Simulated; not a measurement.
# As2CaTl2, PBE: a self-consistent calculation at fixed positions

Program: an electronic-structure code (development build), plane waves with its own PAW datasets. The cell is a known structure type with other elements put in, then strained and with its atoms displaced. It was generated, and needn't be a real material.

## Input

Lengths are in Å, energies in eV and positions fractional. Keys for the starting density, mixing and convergence are left out.

```yaml
crystal:
  lattice:
    - [4.698475, -0.11909, -0.0451]
    - [-2.452373, 4.025023, -0.01009]
    - [-0.075962, -0.063481, 7.922331]
  atoms:
    - { symbol: As, position: [0.308187, 0.701358, 0.256318] }
    - { symbol: As, position: [0.747444, 0.424254, 0.702804] }
    - { symbol: Ca, position: [0.95784, 0.997713, 0.037925] }
    - { symbol: Tl, position: [0.373693, 0.645433, 0.67525] }
    - { symbol: Tl, position: [0.612881, 0.290196, 0.368276] }
kpoints:
  mp_grid: { grid: [5, 5, 3], shift: [0.5, 0.5, 0.0] }
magnetization:
  spin_polarized: false
scf:
  occupations: { method: fermi_dirac }
  lower_state_search: "off"
hamiltonian:
  pseudopotentials: { kind: paw }
  xc: pbe
basis:
  ecutwfc: 420
```

## Result

- Free energy: -34417.2461 eV per cell, -6883.4492 eV per atom (its zero depends on the PAW datasets)
- Energy extrapolated to zero smearing: -34417.2098 eV per cell
- Valence electrons: 66
- k-points at the start of the run: 38
- Spin: not polarised

Electrons near each atom are the smooth valence density's integral over a sphere (radii in Å: As 1.40, Ca 1.40, Tl 1.40). The spheres may overlap, only waves up to 11 Å⁻¹ are summed, and the values aren't ionic charges.

| Atom | Electrons |
|---|---|
| As 1 | 14.06 |
| As 2 | 14.14 |
| Ca 3 | 8.30 |
| Tl 4 | 11.43 |
| Tl 5 | 11.40 |

Long-wave Fourier components of the smooth valence density, as its integral over the cell times exp(-iG·r), in electrons:

| h k l | d, Å | Re | Im |
|---|---|---|---|
| 0 0 1 | 7.920 | -9.29 | -0.91 |
| 1 -1 0 | 4.132 | -13.2 | -0.75 |
| 0 1 0 | 3.961 | -14.8 | 4.47 |
| 0 0 2 | 3.960 | -21.5 | -7.13 |
| 1 0 0 | 3.950 | -10.7 | 1.98 |
| 1 -1 -1 | 3.677 | 6.48 | 1.30 |
| 1 -1 1 | 3.651 | 15.1 | 9.81 |
| 1 0 -1 | 3.571 | 24.5 | -4.07 |
| 0 1 -1 | 3.567 | 8.71 | 14.1 |
| 0 1 1 | 3.519 | 16.7 | -6.88 |
| 1 0 1 | 3.499 | 1.05 | -0.34 |
| 1 -1 -2 | 2.872 | 10.1 | 1.81 |
| 1 -1 2 | 2.847 | 22.8 | -3.62 |
| 1 0 -2 | 2.832 | 12.5 | 8.34 |

This state isn't known to be the ground state.
